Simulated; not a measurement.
# Ag2Br4Y2Bi4, r2SCAN: a self-consistent calculation at fixed positions

Program: an electronic-structure code (development build), plane waves with its own PAW datasets. The cell is a stack of two films. It was generated, and needn't be a real material.

## Input

Lengths are in Å, energies in eV and positions fractional. Keys for the starting density, mixing and convergence are left out.

```yaml
crystal:
  lattice:
    - [4.382988, -0.004872, 0.018103]
    - [-2.195713, 3.75143, -0.020851]
    - [0.081187, -0.061101, 19.221004]
  atoms:
    - { symbol: Ag, position: [0.455172, 0.931611, 0.118544] }
    - { symbol: Ag, position: [0.123701, 0.287329, 0.365738] }
    - { symbol: Br, position: [0.771199, 0.593616, 0.063645] }
    - { symbol: Br, position: [0.460425, 0.948537, 0.312718] }
    - { symbol: Br, position: [0.09704, 0.259884, 0.178887] }
    - { symbol: Br, position: [0.797467, 0.614737, 0.421353] }
    - { symbol: "Y", position: [0.825427, 0.3244, 0.694015] }
    - { symbol: "Y", position: [0.849275, 0.330663, 0.928387] }
    - { symbol: Bi, position: [0.152357, 0.967264, 0.572697] }
    - { symbol: Bi, position: [0.153763, 0.967952, 0.810591] }
    - { symbol: Bi, position: [0.503707, 0.654657, 0.572184] }
    - { symbol: Bi, position: [0.513196, 0.655159, 0.806224] }
kpoints:
  mp_grid: { grid: [5, 5, 1], shift: [0.5, 0.5, 0.5] }
magnetization:
  spin_polarized: false
scf:
  occupations: { method: gaussian, width: 0.0782 }
  lower_state_search: "off"
hamiltonian:
  pseudopotentials: { kind: paw }
  xc: r2scan
basis:
  ecutwfc: 500
```

## Result

- Free energy: -83735.9010 eV per cell, -6977.9918 eV per atom (its zero depends on the PAW datasets)
- Energy extrapolated to zero smearing: -83735.8908 eV per cell
- Valence electrons: 148
- k-points at the start of the run: 13
- Spin: not polarised

Electrons near each atom are the smooth valence density's integral over a sphere (radii in Å: Ag 1.40, Br 1.40, Y 1.40, Bi 1.40). The spheres may overlap, only waves up to 11 Å⁻¹ are summed, and the values aren't ionic charges.

| Atom | Electrons |
|---|---|
| Ag 1 | 17.98 |
| Ag 2 | 17.97 |
| Br 3 | 6.13 |
| Br 4 | 6.11 |
| Br 5 | 6.11 |
| Br 6 | 6.14 |
| Y 7 | 8.88 |
| Y 8 | 8.74 |
| Bi 9 | 13.40 |
| Bi 10 | 13.51 |
| Bi 11 | 13.40 |
| Bi 12 | 13.51 |

Long-wave Fourier components of the smooth valence density, as its integral over the cell times exp(-iG·r), in electrons:

| h k l | d, Å | Re | Im |
|---|---|---|---|
| 0 0 1 | 19.220 | -8.01 | 9.83 |
| 0 0 2 | 9.610 | -6.36 | -1.77 |
| 0 0 3 | 6.407 | -13.4 | -13.3 |
| 0 0 4 | 4.805 | -38.3 | -36.0 |
| 0 0 5 | 3.844 | 16.9 | 32.1 |
| 1 -1 0 | 3.788 | 1.20 | 9.32 |
| 1 0 0 | 3.780 | -4.07 | -13.7 |
| 0 1 0 | 3.749 | 9.05 | 2.71 |
| 1 -1 1 | 3.723 | -9.05 | 4.46 |
| 1 0 1 | 3.712 | -17.4 | 10.5 |
| 1 -1 -1 | 3.709 | -33.5 | -13.5 |
| 1 0 -1 | 3.706 | -2.38 | 10.0 |
| 0 1 -1 | 3.684 | 18.6 | 8.30 |
| 0 1 1 | 3.675 | -6.37 | -2.74 |

This state isn't known to be the ground state.
